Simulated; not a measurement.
# PtCl6, r2SCAN: a self-consistent calculation at fixed positions

Program: an electronic-structure code (development build), plane waves with its own PAW datasets. The system is an isolated atom, molecule or cluster in a periodic box.

## Input

Lengths are in Å, energies in eV and positions fractional. Keys for the starting density, mixing and convergence are left out.

```yaml
crystal:
  lattice:
    - [11.98624, 0.0, 0.0]
    - [0.0, 12.384523, 0.0]
    - [0.0, 0.0, 11.98792]
  atoms:
    - { symbol: Pt, position: [0.504889802, 0.501514106, 0.498883955] }
    - { symbol: Cl, position: [0.423054168, 0.5516365, 0.681193238] }
    - { symbol: Cl, position: [0.681148538, 0.466284543, 0.590419495] }
    - { symbol: Cl, position: [0.585919485, 0.459232018, 0.318806762] }
    - { symbol: Cl, position: [0.318851462, 0.539386687, 0.408223519] }
    - { symbol: Cl, position: [0.546944171, 0.691402709, 0.483904141] }
    - { symbol: Cl, position: [0.436729117, 0.308597291, 0.526022561] }
kpoints:
  mp_grid: { grid: [1, 1, 1], shift: [0.0, 0.0, 0.0] }
magnetization:
  spin_polarized: true
scf:
  occupations: { method: fermi_dirac }
hamiltonian:
  pseudopotentials: { kind: paw }
  xc: r2scan
total_charge: 1
basis:
  ecutwfc: 500
```

## Result

- Free energy: -19030.2404 eV per cell, -2718.6058 eV per atom (its zero depends on the PAW datasets)
- Energy extrapolated to zero smearing: -19030.0191 eV per cell
- Valence electrons: 59
- k-points at the start of the run: 1
- Spin: collinear
- Total spin moment of the cell: about 3.0 μB

Electrons near each atom are the smooth valence density's integral over a sphere (radii in Å: Pt 1.40, Cl 1.28). The spheres may overlap, only waves up to 11 Å⁻¹ are summed, and the values aren't ionic charges. The spin moments are the program's own, from other spheres that don't overlap.

| Atom | Electrons | Spin moment, μB |
|---|---|---|
| Pt 1 | 16.63 | 0.28 |
| Cl 2 | 5.93 | 0.37 |
| Cl 3 | 5.96 | 0.31 |
| Cl 4 | 5.95 | 0.33 |
| Cl 5 | 5.91 | 0.39 |
| Cl 6 | 5.96 | 0.31 |
| Cl 7 | 5.90 | 0.40 |

Long-wave Fourier components of the smooth valence density, as its integral over the cell times exp(-iG·r), in electrons:

| h k l | d, Å | Re | Im |
|---|---|---|---|
| 0 1 0 | 12.384 | -47.4 | 0.82 |
| 0 0 1 | 11.988 | -46.8 | 0.24 |
| 1 0 0 | 11.986 | -46.5 | 0.21 |
| 0 1 1 | 8.614 | 36.4 | -0.46 |
| 0 1 -1 | 8.614 | 36.7 | -0.66 |
| 1 1 0 | 8.613 | 36.9 | -1.55 |
| 1 -1 0 | 8.613 | 36.2 | 0.17 |
| 1 0 1 | 8.476 | 37.3 | -0.44 |
| 1 0 -1 | 8.476 | 37.3 | 0.28 |
| 1 1 1 | 6.995 | -26.4 | 0.97 |
| 1 1 -1 | 6.995 | -28.7 | 1.27 |
| 1 -1 1 | 6.995 | -29.7 | 0.13 |
| 1 -1 -1 | 6.995 | -29.2 | -0.38 |
| 0 2 0 | 6.192 | 27.0 | -1.34 |

This state isn't known to be the ground state.
